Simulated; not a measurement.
# Eu4Pd3Ge4, PBE: a self-consistent calculation at fixed positions

Program: an electronic-structure code (development build), plane waves with its own PAW datasets. The cell is a crystal's, with a point defect. It was generated, and needn't be a real material.

## Input

Lengths are in Å, energies in eV and positions fractional. Keys for the starting density, mixing and convergence are left out.

```yaml
crystal:
  lattice:
    - [6.209118, 0.018853, -0.178826]
    - [0.018716, 6.189562, 0.160196]
    - [-2.685193, 0.175651, 7.191283]
  atoms:
    - { symbol: Eu, position: [0.320326, 0.127212, 0.111425] }
    - { symbol: Eu, position: [0.179196, 0.634315, 0.381732] }
    - { symbol: Eu, position: [0.679951, 0.862885, 0.891173] }
    - { symbol: Eu, position: [0.80995, 0.364539, 0.603696] }
    - { symbol: Pd, position: [0.930454, 0.099693, 0.315931] }
    - { symbol: Pd, position: [0.566109, 0.607061, 0.179296] }
    - { symbol: Pd, position: [0.421529, 0.391269, 0.812007] }
    - { symbol: Ge, position: [0.314703, 0.124418, 0.557157] }
    - { symbol: Ge, position: [0.179248, 0.630675, 0.949003] }
    - { symbol: Ge, position: [0.683302, 0.869648, 0.45161] }
    - { symbol: Ge, position: [0.80743, 0.371658, 0.047939] }
kpoints:
  mp_grid: { grid: [3, 3, 3], shift: [0.5, 0.0, 0.5] }
magnetization:
  spin_polarized: false
scf:
  occupations: { method: fermi_dirac }
  lower_state_search: "off"
hamiltonian:
  pseudopotentials: { kind: paw }
  xc: pbe
basis:
  ecutwfc: 420
```

## Result

- Free energy: -73145.2938 eV per cell, -6649.5722 eV per atom (its zero depends on the PAW datasets)
- Energy extrapolated to zero smearing: -73143.5135 eV per cell
- Valence electrons: 178
- k-points at the start of the run: 14
- Spin: not polarised

Electrons near each atom are the smooth valence density's integral over a sphere (radii in Å: Eu 1.40, Pd 1.40, Ge 1.40). The spheres may overlap, only waves up to 11 Å⁻¹ are summed, and the values aren't ionic charges.

| Atom | Electrons |
|---|---|
| Eu 1 | 14.69 |
| Eu 2 | 14.66 |
| Eu 3 | 14.70 |
| Eu 4 | 14.66 |
| Pd 5 | 17.39 |
| Pd 6 | 17.39 |
| Pd 7 | 17.39 |
| Ge 8 | 12.95 |
| Ge 9 | 12.93 |
| Ge 10 | 12.87 |
| Ge 11 | 13.07 |

Long-wave Fourier components of the smooth valence density, as its integral over the cell times exp(-iG·r), in electrons:

| h k l | d, Å | Re | Im |
|---|---|---|---|
| 0 0 1 | 7.104 | 7.01 | -15.1 |
| 0 1 0 | 6.183 | -11.5 | -8.56 |
| 1 0 0 | 5.753 | -15.2 | 6.34 |
| 1 0 -1 | 5.628 | -16.9 | 10.2 |
| 0 1 1 | 4.789 | -9.15 | -6.01 |
| 0 1 -1 | 4.549 | -28.2 | 15.2 |
| 1 1 0 | 4.264 | 0.90 | -2.66 |
| 1 -1 -1 | 4.198 | -7.15 | -0.28 |
| 1 -1 0 | 4.161 | 8.14 | 11.1 |
| 1 1 -1 | 4.127 | 22.3 | 15.3 |
| 1 0 1 | 3.821 | -11.0 | -14.6 |
| 1 0 -2 | 3.712 | 3.64 | -11.3 |
| 0 0 2 | 3.552 | 15.2 | 8.32 |
| 1 1 1 | 3.317 | -15.1 | -11.4 |

This state isn't known to be the ground state.
